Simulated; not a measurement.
# InMgC4, a composed functional: a self-consistent calculation at fixed positions

Program: an electronic-structure code (development build), plane waves with its own PAW datasets. The cell is a crystal's, with a point defect. It was generated, and needn't be a real material.

## Input

Lengths are in Å, energies in eV and positions fractional. Keys for the starting density, mixing and convergence are left out.

```yaml
crystal:
  lattice:
    - [4.350778, 2.536523, -0.009335]
    - [-1.421054, 2.485938, 0.008873]
    - [-0.014959, 0.008198, 4.79884]
  atoms:
    - { symbol: In, position: [0.945708, 0.945358, 0.993448] }
    - { symbol: Mg, position: [0.557003, 0.477392, 0.996678] }
    - { symbol: C, position: [0.136954, 0.441677, 0.262994] }
    - { symbol: C, position: [0.632047, 0.030797, 0.274748] }
    - { symbol: C, position: [0.308187, 0.914785, 0.749043] }
    - { symbol: C, position: [0.83737, 0.451025, 0.707894] }
kpoints:
  mp_grid: { grid: [4, 6, 4], shift: [0.5, 0.5, 0.0] }
magnetization:
  spin_polarized: false
scf:
  occupations: { method: cold, width: 0.0384 }
  lower_state_search: "off"
hamiltonian:
  pseudopotentials: { kind: paw }
  xc: { exchange: { rpbe: 0.57, pbe: 0.43 }, correlation: lda }
basis:
  ecutwfc: 420
```

## Result

- Free energy: -8600.5365 eV per cell, -1433.4227 eV per atom (its zero depends on the PAW datasets)
- Energy extrapolated to zero smearing: -8600.5371 eV per cell
- Valence electrons: 39
- k-points at the start of the run: 48
- Spin: not polarised

Electrons near each atom are the smooth valence density's integral over a sphere (radii in Å: In 1.40, Mg 1.40, C 1.06). The spheres may overlap, only waves up to 11 Å⁻¹ are summed, and the values aren't ionic charges.

| Atom | Electrons |
|---|---|
| In 1 | 12.60 |
| Mg 2 | 10.36 |
| C 3 | 3.36 |
| C 4 | 3.51 |
| C 5 | 3.32 |
| C 6 | 3.60 |

Long-wave Fourier components of the smooth valence density, as its integral over the cell times exp(-iG·r), in electrons:

| h k l | d, Å | Re | Im |
|---|---|---|---|
| 1 0 0 | 5.036 | 2.14 | 6.20 |
| 0 0 1 | 4.799 | 16.9 | 0.53 |
| 1 0 -1 | 3.481 | 0.62 | 4.12 |
| 1 0 1 | 3.468 | 0.65 | 5.49 |
| 0 1 0 | 2.863 | -0.21 | 0.69 |
| 2 0 0 | 2.518 | 7.27 | -1.09 |
| 1 1 0 | 2.498 | 8.65 | 1.44 |
| 1 -1 0 | 2.480 | 7.23 | -2.72 |
| 0 1 1 | 2.466 | -1.63 | 1.23 |
| 0 1 -1 | 2.452 | 1.16 | 1.60 |
| 0 0 2 | 2.399 | 5.93 | 0.65 |
| 2 0 -1 | 2.233 | 14.3 | 0.60 |
| 2 0 1 | 2.226 | 3.82 | -1.70 |
| 1 1 1 | 2.219 | 15.1 | 4.48 |

This state isn't known to be the ground state.
